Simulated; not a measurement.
# Pb6Y2, a composed functional: a self-consistent calculation at fixed positions

Program: an electronic-structure code (development build), plane waves with its own PAW datasets. The cell is a known structure type with other elements put in, at an estimated volume. It was generated, and needn't be a real material.

## Input

Lengths are in Å, energies in eV and positions fractional. Keys for the starting density, mixing and convergence are left out.

```yaml
crystal:
  lattice:
    - [6.683454, 0.0, 0.0]
    - [0.0, 5.353259, 0.0]
    - [0.0, 0.0, 5.805803]
  atoms:
    - { symbol: Pb, position: [0.0, 0.25, 0.6631] }
    - { symbol: Pb, position: [0.5, 0.25, 0.6631] }
    - { symbol: Pb, position: [0.5, 0.75, 0.3369] }
    - { symbol: Pb, position: [0.0, 0.75, 0.3369] }
    - { symbol: Pb, position: [0.25, 0.75, 0.8277] }
    - { symbol: Pb, position: [0.75, 0.25, 0.1723] }
    - { symbol: "Y", position: [0.25, 0.25, 0.1687] }
    - { symbol: "Y", position: [0.75, 0.75, 0.8313] }
kpoints:
  mp_grid: { grid: [3, 4, 3], shift: [0.5, 0.0, 0.0] }
magnetization:
  spin_polarized: false
scf:
  occupations: { method: fermi_dirac }
  lower_state_search: "off"
hamiltonian:
  pseudopotentials: { kind: paw }
  xc:
    exchange: { pbe: { weight: 1.0, kappa: 0.826, mu: 0.1125 } }
    correlation: lda
basis:
  ecutwfc: 420
```

## Result

- Free energy: -78544.4391 eV per cell, -9818.0549 eV per atom (its zero depends on the PAW datasets)
- Energy extrapolated to zero smearing: -78544.3619 eV per cell
- Valence electrons: 106
- k-points at the start of the run: 12
- Spin: not polarised

Electrons near each atom are the smooth valence density's integral over a sphere (radii in Å: Pb 1.40, Y 1.40). The spheres may overlap, only waves up to 11 Å⁻¹ are summed, and the values aren't ionic charges.

| Atom | Electrons |
|---|---|
| Pb 1 | 12.17 |
| Pb 2 | 12.17 |
| Pb 3 | 12.17 |
| Pb 4 | 12.17 |
| Pb 5 | 12.15 |
| Pb 6 | 12.15 |
| Y 7 | 8.91 |
| Y 8 | 8.91 |

Long-wave Fourier components of the smooth valence density, as its integral over the cell times exp(-iG·r), in electrons:

| h k l | d, Å | Re | Im |
|---|---|---|---|
| 0 0 1 | 5.806 | -4.75 | 0.00 |
| 1 0 1 | 4.383 | 5.07 | 0.00 |
| 1 0 -1 | 4.383 | -5.07 | 0.00 |
| 1 1 0 | 4.178 | 5.48 | 0.00 |
| 1 -1 0 | 4.178 | -5.48 | 0.00 |
| 0 1 1 | 3.936 | 3.83 | 0.00 |
| 0 1 -1 | 3.936 | -3.83 | 0.00 |
| 1 1 1 | 3.391 | 2.16 | 0.00 |
| 1 1 -1 | 3.391 | 2.16 | 0.00 |
| 1 -1 1 | 3.391 | -2.16 | 0.00 |
| 1 -1 -1 | 3.391 | -2.16 | 0.00 |
| 2 0 0 | 3.342 | 5.07 | 0.00 |
| 0 0 2 | 2.903 | -26.7 | 0.00 |
| 2 0 1 | 2.896 | -26.6 | 0.00 |

This state isn't known to be the ground state.
